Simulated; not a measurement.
# Ru2Ge2Ho, PBE +U with spin-orbit coupling: a self-consistent calculation at fixed positions

Program: an electronic-structure code (development build), plane waves with its own PAW datasets. The cell is a known structure type with other elements put in, at an estimated volume. It was generated, and needn't be a real material.

## Input

Lengths are in Å, energies in eV and positions fractional. Keys for the starting density, mixing and convergence are left out.

```yaml
crystal:
  lattice:
    - [0.0, 4.271737, 0.0]
    - [4.271737, 0.0, 0.0]
    - [2.135868, 2.135868, -4.899594]
  atoms:
    - { symbol: Ru, position: [0.75, 0.25, 0.5] }
    - { symbol: Ru, position: [0.25, 0.75, 0.5] }
    - { symbol: Ge, position: [0.369, 0.369, 0.262] }
    - { symbol: Ge, position: [0.631, 0.631, 0.738] }
    - { symbol: Ho, position: [0.0, 0.0, 0.0] }
kpoints:
  mp_grid: { grid: [5, 5, 4], shift: [0.5, 0.5, 0.0] }
magnetization:
  noncollinear: true
  spin_orbit: true
scf:
  occupations: { method: fermi_dirac, width: 0.0818 }
hamiltonian:
  pseudopotentials: { kind: paw_fr }
  xc: pbe
  hubbard:
    projectors: all-electron-ortho-atomic
    sites: [{ species: Ho, l: f, u_eff: 1.78 }]
basis:
  ecutwfc: 420
```

## Result

- Free energy: -31683.5001 eV per cell, -6336.7000 eV per atom (its zero depends on the PAW datasets)
- Energy extrapolated to zero smearing: -31683.4307 eV per cell
- Valence electrons: 81
- k-points at the start of the run: 33
- Spin: spinor wavefunctions, with every site's spin moment under 0.01 μB

Electrons near each atom are the smooth valence density's integral over a sphere (radii in Å: Ru 1.40, Ge 1.40, Ho 1.40). The spheres may overlap, only waves up to 11 Å⁻¹ are summed, and the values aren't ionic charges.

| Atom | Electrons |
|---|---|
| Ru 1 | 15.37 |
| Ru 2 | 15.37 |
| Ge 3 | 13.53 |
| Ge 4 | 13.53 |
| Ho 5 | 18.78 |

Eigenvalues of the Hubbard occupation matrices (spin and orbital together):

- Ho 5 4f: 0.01 0.01 0.26 0.26 0.99 0.99 0.99 0.99 1.00 1.00 1.00 1.00 1.00 1.00

Long-wave Fourier components of the smooth valence density, as its integral over the cell times exp(-iG·r), in electrons:

| h k l | d, Å | Re | Im |
|---|---|---|---|
| 0 0 1 | 4.900 | -10.8 | 0.00 |
| 0 1 0 | 3.916 | 0.77 | 0.00 |
| 0 1 1 | 3.916 | 0.78 | 0.00 |
| 1 0 0 | 3.916 | 0.77 | 0.00 |
| 1 0 1 | 3.916 | 0.78 | 0.00 |
| 1 1 1 | 3.021 | 13.5 | 0.00 |
| 1 -1 0 | 3.021 | 13.5 | 0.00 |
| 0 1 2 | 2.595 | 26.0 | 0.00 |
| 0 1 -1 | 2.595 | 26.0 | 0.00 |
| 1 0 2 | 2.595 | 26.0 | 0.00 |
| 1 0 -1 | 2.595 | 26.0 | 0.00 |
| 1 1 0 | 2.571 | 27.2 | 0.00 |
| 1 -1 1 | 2.571 | 27.2 | 0.00 |
| 1 -1 -1 | 2.571 | 27.2 | 0.00 |

This state isn't known to be the ground state. An open f shell has many self-consistent states, and a run often ends in a higher one.
